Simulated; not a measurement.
# Ni4O12La4, PBE: a self-consistent calculation at fixed positions

Program: an electronic-structure code (development build), plane waves with its own PAW datasets. The cell is a known structure type with other elements put in, at an estimated volume. It was generated, and needn't be a real material.

## Input

Lengths are in Å, energies in eV and positions fractional. Keys for the starting density, mixing and convergence are left out.

```yaml
crystal:
  lattice:
    - [5.53905889, 3.19797415, 8.91675035]
    - [-2.76952944, 1.59898707, 4.45837517]
    - [0.0, -3.19798323, 4.45837517]
  atoms:
    - { symbol: Ni, position: [0.0, 0.0, 0.0], spin: 2.0 }
    - { symbol: Ni, position: [0.5, 0.0, 0.0], spin: 2.0 }
    - { symbol: Ni, position: [0.25, 0.5, 0.5], spin: 2.0 }
    - { symbol: Ni, position: [0.75, 0.5, 0.5], spin: -2.0 }
    - { symbol: O, position: [0.37175, 0.7565, 0.25], spin: 0.0 }
    - { symbol: O, position: [0.87175, 0.7565, 0.25], spin: 0.0 }
    - { symbol: O, position: [0.125, 0.7435, 0.7565], spin: 0.0 }
    - { symbol: O, position: [0.625, 0.7435, 0.7565], spin: 0.0 }
    - { symbol: O, position: [0.37825, 0.25, 0.7435], spin: 0.0 }
    - { symbol: O, position: [0.87825, 0.25, 0.7435], spin: 0.0 }
    - { symbol: O, position: [0.12825, 0.2435, 0.75], spin: 0.0 }
    - { symbol: O, position: [0.62825, 0.2435, 0.75], spin: 0.0 }
    - { symbol: O, position: [0.375, 0.2565, 0.2435], spin: 0.0 }
    - { symbol: O, position: [0.875, 0.2565, 0.2435], spin: 0.0 }
    - { symbol: O, position: [0.12175, 0.75, 0.2565], spin: 0.0 }
    - { symbol: O, position: [0.62175, 0.75, 0.2565], spin: 0.0 }
    - { symbol: La, position: [0.125, 0.25, 0.25], spin: 0.0 }
    - { symbol: La, position: [0.625, 0.25, 0.25], spin: 0.0 }
    - { symbol: La, position: [0.375, 0.75, 0.75], spin: 0.0 }
    - { symbol: La, position: [0.875, 0.75, 0.75], spin: 0.0 }
kpoints:
  mp_grid: { grid: [2, 4, 4], shift: [0.0, 0.0, 0.0] }
magnetization:
  spin_polarized: true
scf:
  occupations: { method: fermi_dirac }
hamiltonian:
  pseudopotentials: { kind: paw }
  xc: pbe
basis:
  ecutwfc: 420
```

## Result

- Free energy: -55181.0367 eV per cell, -2759.0518 eV per atom (its zero depends on the PAW datasets)
- Energy extrapolated to zero smearing: -55180.9001 eV per cell
- Valence electrons: 188
- k-points at the start of the run: 20
- Spin: collinear
- Total spin moment of the cell: about 0.0 μB

Electrons near each atom are the smooth valence density's integral over a sphere (radii in Å: Ni 1.38, O 0.95, La 1.40). The spheres may overlap, only waves up to 11 Å⁻¹ are summed, and the values aren't ionic charges. The spin moments are the program's own, from other spheres that don't overlap.

| Atom | Electrons | Spin moment, μB |
|---|---|---|
| Ni 1 | 18.47 | 0.00 |
| Ni 2 | 18.47 | 0.00 |
| Ni 3 | 18.46 | 0.28 |
| Ni 4 | 18.46 | -0.28 |
| O 5 | 5.64 | -0.01 |
| O 6 | 5.64 | 0.01 |
| O 7 | 5.64 | -0.01 |
| O 8 | 5.64 | 0.01 |
| O 9 | 5.64 | -0.01 |
| O 10 | 5.64 | 0.01 |
| O 11 | 5.64 | -0.01 |
| O 12 | 5.64 | 0.01 |
| O 13 | 5.64 | -0.01 |
| O 14 | 5.64 | 0.01 |
| O 15 | 5.64 | -0.01 |
| O 16 | 5.64 | 0.01 |
| La 17 | 8.07 | 0.00 |
| La 18 | 8.07 | 0.00 |
| La 19 | 8.07 | 0.00 |
| La 20 | 8.07 | 0.00 |

Long-wave Fourier components of the smooth valence density, as its integral over the cell times exp(-iG·r), in electrons:

| h k l | d, Å | Re | Im |
|---|---|---|---|
| 2 0 1 | 3.898 | 56.9 | 0.00 |
| 0 1 1 | 3.898 | 56.9 | 0.00 |
| 2 1 0 | 3.898 | 56.9 | 0.00 |
| 2 0 -1 | 2.769 | 48.4 | 0.00 |
| 0 1 -1 | 2.769 | 48.4 | 0.00 |
| 2 -1 0 | 2.769 | 48.4 | 0.00 |
| 2 1 2 | 2.743 | 48.1 | 0.00 |
| 4 1 1 | 2.743 | 48.1 | 0.00 |
| 2 2 1 | 2.743 | 48.1 | 0.00 |
| 0 1 2 | 2.353 | -2.42 | 0.00 |
| 2 0 2 | 2.353 | 2.42 | 0.00 |
| 4 1 0 | 2.353 | 2.42 | 0.00 |
| 2 2 0 | 2.353 | -2.42 | 0.00 |
| 4 0 1 | 2.353 | -2.42 | 0.00 |

This state isn't known to be the ground state.
